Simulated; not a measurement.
# Co4B2O8, PBE +U: a self-consistent calculation at fixed positions

Program: an electronic-structure code (development build), plane waves with its own PAW datasets. The cell is a known structure type with other elements put in, at an estimated volume. It was generated, and needn't be a real material.

## Input

Lengths are in Å, energies in eV and positions fractional. Keys for the starting density, mixing and convergence are left out.

```yaml
crystal:
  lattice:
    - [0.0, 3.97313186, 3.97313186]
    - [3.97313186, 0.0, 3.97313186]
    - [3.97313186, 3.97313186, 0.0]
  atoms:
    - { symbol: Co, position: [0.625, 0.625, 0.625] }
    - { symbol: Co, position: [0.125, 0.625, 0.625] }
    - { symbol: Co, position: [0.625, 0.625, 0.125] }
    - { symbol: Co, position: [0.625, 0.125, 0.625] }
    - { symbol: B, position: [0.0, 0.0, 0.0] }
    - { symbol: B, position: [0.25, 0.25, 0.25] }
    - { symbol: O, position: [0.3657, 0.3657, 0.3657] }
    - { symbol: O, position: [0.3471, 0.8843, 0.8843] }
    - { symbol: O, position: [0.3657, 0.3657, 0.9029] }
    - { symbol: O, position: [0.8843, 0.3471, 0.8843] }
    - { symbol: O, position: [0.9029, 0.3657, 0.3657] }
    - { symbol: O, position: [0.8843, 0.8843, 0.8843] }
    - { symbol: O, position: [0.3657, 0.9029, 0.3657] }
    - { symbol: O, position: [0.8843, 0.8843, 0.3471] }
kpoints:
  mp_grid: { grid: [4, 4, 4], shift: [0.0, 0.0, 0.0] }
magnetization:
  spin_polarized: true
scf:
  occupations: { method: fermi_dirac }
hamiltonian:
  pseudopotentials: { kind: paw }
  xc: pbe
  hubbard:
    projectors: all-electron-ortho-atomic
    sites: [{ species: Co, l: d, u: 5.6, j: 0.76 }]
basis:
  ecutwfc: 420
```

## Result

- Free energy: -25346.7514 eV per cell, -1810.4822 eV per atom (its zero depends on the PAW datasets)
- Energy extrapolated to zero smearing: -25346.6625 eV per cell
- Valence electrons: 122
- k-points at the start of the run: 36 (the crystal's symmetry wasn't imposed)
- Spin: collinear
- Total spin moment of the cell: about 10.0 μB

Electrons near each atom are the smooth valence density's integral over a sphere (radii in Å: Co 1.39, B 1.15, O 0.95). The spheres may overlap, only waves up to 11 Å⁻¹ are summed, and the values aren't ionic charges. The spin moments are the program's own, from other spheres that don't overlap.

| Atom | Electrons | Spin moment, μB |
|---|---|---|
| Co 1 | 16.68 | 2.46 |
| Co 2 | 16.69 | 2.46 |
| Co 3 | 16.68 | 2.46 |
| Co 4 | 16.69 | 2.46 |
| B 5 | 3.65 | 0.03 |
| B 6 | 3.65 | 0.03 |
| O 7 | 5.75 | -0.05 |
| O 8 | 5.75 | -0.07 |
| O 9 | 5.75 | -0.05 |
| O 10 | 5.75 | -0.06 |
| O 11 | 5.75 | -0.07 |
| O 12 | 5.75 | -0.05 |
| O 13 | 5.75 | -0.06 |
| O 14 | 5.75 | -0.05 |

Long-wave Fourier components of the smooth valence density, as its integral over the cell times exp(-iG·r), in electrons:

| h k l | d, Å | Re | Im |
|---|---|---|---|
| 0 0 1 | 4.588 | -16.0 | 16.0 |
| 0 1 0 | 4.588 | -16.0 | 16.0 |
| 1 0 0 | 4.588 | -16.0 | 16.0 |
| 1 1 1 | 4.588 | -16.0 | -16.0 |
| 0 1 -1 | 2.809 | 2.36 | 0.00 |
| 1 0 -1 | 2.809 | 2.36 | 0.00 |
| 1 1 2 | 2.809 | 2.31 | 0.00 |
| 1 -1 0 | 2.809 | 2.31 | 0.00 |
| 1 2 1 | 2.809 | 2.36 | 0.00 |
| 2 1 1 | 2.809 | 2.36 | 0.00 |
| 0 1 2 | 2.396 | 16.8 | 16.8 |
| 0 2 1 | 2.396 | 16.8 | 16.8 |
| 1 0 2 | 2.396 | 16.7 | 16.7 |
| 1 1 -1 | 2.396 | 16.8 | -16.8 |

This state isn't known to be the ground state.
